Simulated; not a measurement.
# Bi2MnFeO6, PBE: a self-consistent calculation at fixed positions

Program: an electronic-structure code (development build), plane waves with its own PAW datasets. The cell is a crystal's, with a point defect. It was generated, and needn't be a real material.

## Input

Lengths are in Å, energies in eV and positions fractional. Keys for the starting density, mixing and convergence are left out.

```yaml
crystal:
  lattice:
    - [5.618147, -0.040088, 0.022138]
    - [-2.843791, 4.960438, 0.020482]
    - [0.04149, -3.263402, 4.679091]
  atoms:
    - { symbol: Bi, position: [0.963557, 0.961255, 0.980203] }
    - { symbol: Bi, position: [0.503663, 0.016523, 0.500766] }
    - { symbol: Mn, position: [0.209198, 0.436526, 0.688898] }
    - { symbol: Fe, position: [0.718445, 0.41193, 0.172846] }
    - { symbol: O, position: [0.328778, 0.883958, 0.839442] }
    - { symbol: O, position: [0.949448, 0.351764, 0.869586] }
    - { symbol: O, position: [0.534519, 0.496851, 0.879879] }
    - { symbol: O, position: [0.421551, 0.45567, 0.335246] }
    - { symbol: O, position: [0.058184, 0.943849, 0.384434] }
    - { symbol: O, position: [0.867457, 0.332369, 0.363199] }
kpoints:
  mp_grid: { grid: [4, 5, 4], shift: [0.5, 0.5, 0.0] }
magnetization:
  spin_polarized: false
scf:
  occupations: { method: fermi_dirac, width: 0.0929 }
hamiltonian:
  pseudopotentials: { kind: paw }
  xc: pbe
total_charge: -1
basis:
  ecutwfc: 420
```

## Result

- Free energy: -36559.9459 eV per cell, -3655.9946 eV per atom (its zero depends on the PAW datasets)
- Energy extrapolated to zero smearing: -36559.7967 eV per cell
- Valence electrons: 98
- k-points at the start of the run: 40
- Spin: not polarised

Electrons near each atom are the smooth valence density's integral over a sphere (radii in Å: Bi 1.40, Mn 1.40, Fe 1.40, O 0.95). The spheres may overlap, only waves up to 11 Å⁻¹ are summed, and the values aren't ionic charges.

| Atom | Electrons |
|---|---|
| Bi 1 | 12.66 |
| Bi 2 | 12.66 |
| Mn 3 | 15.32 |
| Fe 4 | 16.30 |
| O 5 | 5.63 |
| O 6 | 5.70 |
| O 7 | 5.65 |
| O 8 | 5.59 |
| O 9 | 5.60 |
| O 10 | 5.72 |

Long-wave Fourier components of the smooth valence density, as its integral over the cell times exp(-iG·r), in electrons:

| h k l | d, Å | Re | Im |
|---|---|---|---|
| 0 0 1 | 4.700 | 1.71 | 0.86 |
| 0 1 -1 | 4.643 | 0.77 | 2.12 |
| 1 -1 0 | 4.639 | -3.02 | -2.57 |
| 1 0 0 | 4.608 | 1.37 | 1.52 |
| 0 1 0 | 4.070 | -9.38 | -15.0 |
| 1 -1 1 | 4.032 | -8.85 | -8.06 |
| 1 0 -1 | 3.973 | -11.0 | 9.45 |
| 1 0 1 | 2.870 | 28.0 | 11.9 |
| 1 -1 -1 | 2.863 | 27.8 | -6.71 |
| 1 -2 1 | 2.859 | 25.0 | -6.51 |
| 0 1 -2 | 2.852 | 31.4 | -2.82 |
| 1 1 -1 | 2.824 | 24.9 | 6.51 |
| 2 -1 0 | 2.809 | 23.1 | -0.30 |
| 0 1 1 | 2.463 | -7.49 | 2.82 |

This state isn't known to be the ground state.
